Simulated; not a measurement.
# Yb8Au4, revPBE: a self-consistent calculation at fixed positions

Program: an electronic-structure code (development build), plane waves with its own PAW datasets. The cell is a slab in vacuum. It was generated, and needn't be a real material.

## Input

Lengths are in Å, energies in eV and positions fractional. Keys for the starting density, mixing and convergence are left out.

```yaml
crystal:
  lattice:
    - [7.808574, 0.0, 0.0]
    - [-0.029177, -9.328358, 0.0]
    - [0.0, 0.0, 19.44245545]
  atoms:
    - { symbol: Yb, position: [0.837959, 0.066903, 0.43718758] }
    - { symbol: Yb, position: [0.642125, 0.576001, 0.55887755] }
    - { symbol: Yb, position: [0.341832, 0.42804, 0.44201396] }
    - { symbol: Yb, position: [0.127018, 0.924228, 0.56074575] }
    - { symbol: Yb, position: [0.967433, 0.683812, 0.43953792] }
    - { symbol: Yb, position: [0.514052, 0.168827, 0.56281242] }
    - { symbol: Yb, position: [0.478329, 0.822382, 0.43968264] }
    - { symbol: Yb, position: [0.003156, 0.323181, 0.56182581] }
    - { symbol: Au, position: [0.246146, 0.10391, 0.44234228] }
    - { symbol: Au, position: [0.239335, 0.605334, 0.55985424] }
    - { symbol: Au, position: [0.738562, 0.390669, 0.43947837] }
    - { symbol: Au, position: [0.739586, 0.888023, 0.55836067] }
kpoints:
  mp_grid: { grid: [3, 2, 1], shift: [0.0, 0.5, 0.0] }
magnetization:
  spin_polarized: false
scf:
  occupations: { method: cold, width: 0.0286 }
  lower_state_search: "off"
hamiltonian:
  pseudopotentials: { kind: paw }
  xc: revpbe
efield:
  axis: 3
  dipole_correction: true
basis:
  ecutwfc: 420
```

## Result

- Free energy: -163068.9504 eV per cell, -13589.0792 eV per atom (its zero depends on the PAW datasets)
- Energy extrapolated to zero smearing: -163068.9504 eV per cell
- Valence electrons: 268
- k-points at the start of the run: 3
- Spin: not polarised

Electrons near each atom are the smooth valence density's integral over a sphere (radii in Å: Yb 1.40, Au 1.40). The spheres may overlap, only waves up to 11 Å⁻¹ are summed, and the values aren't ionic charges.

| Atom | Electrons |
|---|---|
| Yb 1 | 22.01 |
| Yb 2 | 22.02 |
| Yb 3 | 22.01 |
| Yb 4 | 22.01 |
| Yb 5 | 21.97 |
| Yb 6 | 21.96 |
| Yb 7 | 21.97 |
| Yb 8 | 21.96 |
| Au 9 | 17.78 |
| Au 10 | 17.79 |
| Au 11 | 17.78 |
| Au 12 | 17.82 |

Long-wave Fourier components of the smooth valence density, as the integral over the cell of the density times exp(-iG·r), in electrons:

| h k l | d, Å | Re | Im |
|---|---|---|---|
| 0 0 1 | 19.442 | -246 | 0.38 |
| 0 0 2 | 9.721 | 186 | -0.57 |
| 0 1 0 | 9.328 | 2.03 | 3.04 |
| 0 1 1 | 8.410 | -2.32 | -3.50 |
| 0 1 -1 | 8.410 | -1.02 | -2.49 |
| 1 0 0 | 7.809 | 0.13 | 4.68 |
| 1 0 1 | 7.246 | 0.74 | -3.22 |
| 1 0 -1 | 7.246 | -0.68 | -4.99 |
| 0 1 2 | 6.731 | 1.91 | 3.72 |
| 0 1 -2 | 6.731 | -0.51 | 2.00 |
| 0 0 3 | 6.481 | -102 | 0.47 |
| 1 0 2 | 6.088 | -1.40 | 0.86 |
| 1 0 -2 | 6.088 | 0.52 | 4.24 |
| 1 -1 0 | 5.997 | 9.05 | 0.87 |

This state isn't known to be the ground state.
